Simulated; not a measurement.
# NS2Cl6Sb, PBE: a self-consistent calculation at fixed positions

Program: an electronic-structure code (development build), plane waves with its own PAW datasets. The cell is a slab in vacuum. It was generated, and needn't be a real material.

## Input

Lengths are in Å, energies in eV and positions fractional. Keys for the starting density, mixing and convergence are left out.

```yaml
crystal:
  lattice:
    - [6.949283, 0.0, 0.0]
    - [-3.482922, 6.084512, 0.0]
    - [0.0, 0.0, 13.18374]
  atoms:
    - { symbol: "N", position: [0.091871, 0.603785, 0.406919] }
    - { symbol: S, position: [0.450947, 0.317435, 0.038255] }
    - { symbol: S, position: [0.195573, 0.795402, 0.336623] }
    - { symbol: Cl, position: [0.69594, 0.790185, 0.313317] }
    - { symbol: Cl, position: [0.979174, 0.322833, 0.05407] }
    - { symbol: Sb, position: [0.833332, 0.081801, 0.183051] }
    - { symbol: Cl, position: [0.157102, 0.239864, 0.264865] }
    - { symbol: Cl, position: [0.9411, 0.843409, 0.111572] }
    - { symbol: Cl, position: [0.686196, 0.27297, 0.268553] }
    - { symbol: Cl, position: [0.50363, 0.851017, 0.092621] }
kpoints:
  mp_grid: { grid: [3, 3, 1], shift: [0.0, 0.0, 0.0] }
magnetization:
  spin_polarized: false
scf:
  occupations: { method: gaussian, width: 0.0521 }
  lower_state_search: "off"
hamiltonian:
  pseudopotentials: { kind: paw }
  xc: pbe
basis:
  ecutwfc: 420
```

## Result

- Free energy: -15147.3846 eV per cell, -1514.7385 eV per atom (its zero depends on the PAW datasets)
- Energy extrapolated to zero smearing: -15147.3726 eV per cell
- Valence electrons: 74
- k-points at the start of the run: 5
- Spin: not polarised

Electrons near each atom are the smooth valence density's integral over a sphere (radii in Å: N 1.02, S 1.32, Cl 1.28, Sb 1.40). The spheres may overlap, only waves up to 11 Å⁻¹ are summed, and the values aren't ionic charges.

| Atom | Electrons |
|---|---|
| N 1 | 4.79 |
| S 2 | 4.70 |
| S 3 | 5.73 |
| Cl 4 | 6.19 |
| Cl 5 | 6.24 |
| Sb 6 | 13.46 |
| Cl 7 | 6.29 |
| Cl 8 | 6.21 |
| Cl 9 | 6.21 |
| Cl 10 | 6.18 |

Long-wave Fourier components of the smooth valence density, as its integral over the cell times exp(-iG·r), in electrons:

| h k l | d, Å | Re | Im |
|---|---|---|---|
| 0 0 1 | 13.184 | 17.7 | -52.0 |
| 0 0 2 | 6.592 | -12.6 | -12.0 |
| 0 1 0 | 6.085 | 11.9 | -5.08 |
| 1 -1 0 | 6.038 | -1.57 | 15.5 |
| 1 0 0 | 6.031 | 11.4 | 11.9 |
| 0 1 1 | 5.524 | 3.56 | -21.5 |
| 0 1 -1 | 5.524 | 10.9 | 3.05 |
| 1 -1 1 | 5.490 | 17.5 | 7.72 |
| 1 -1 -1 | 5.490 | -8.11 | 7.84 |
| 1 0 1 | 5.484 | 11.2 | -1.98 |
| 1 0 -1 | 5.484 | -12.0 | 16.3 |
| 0 1 2 | 4.471 | -17.9 | -6.97 |
| 0 1 -2 | 4.471 | -2.59 | 16.7 |
| 1 -1 2 | 4.452 | 7.14 | -11.3 |

This state isn't known to be the ground state.
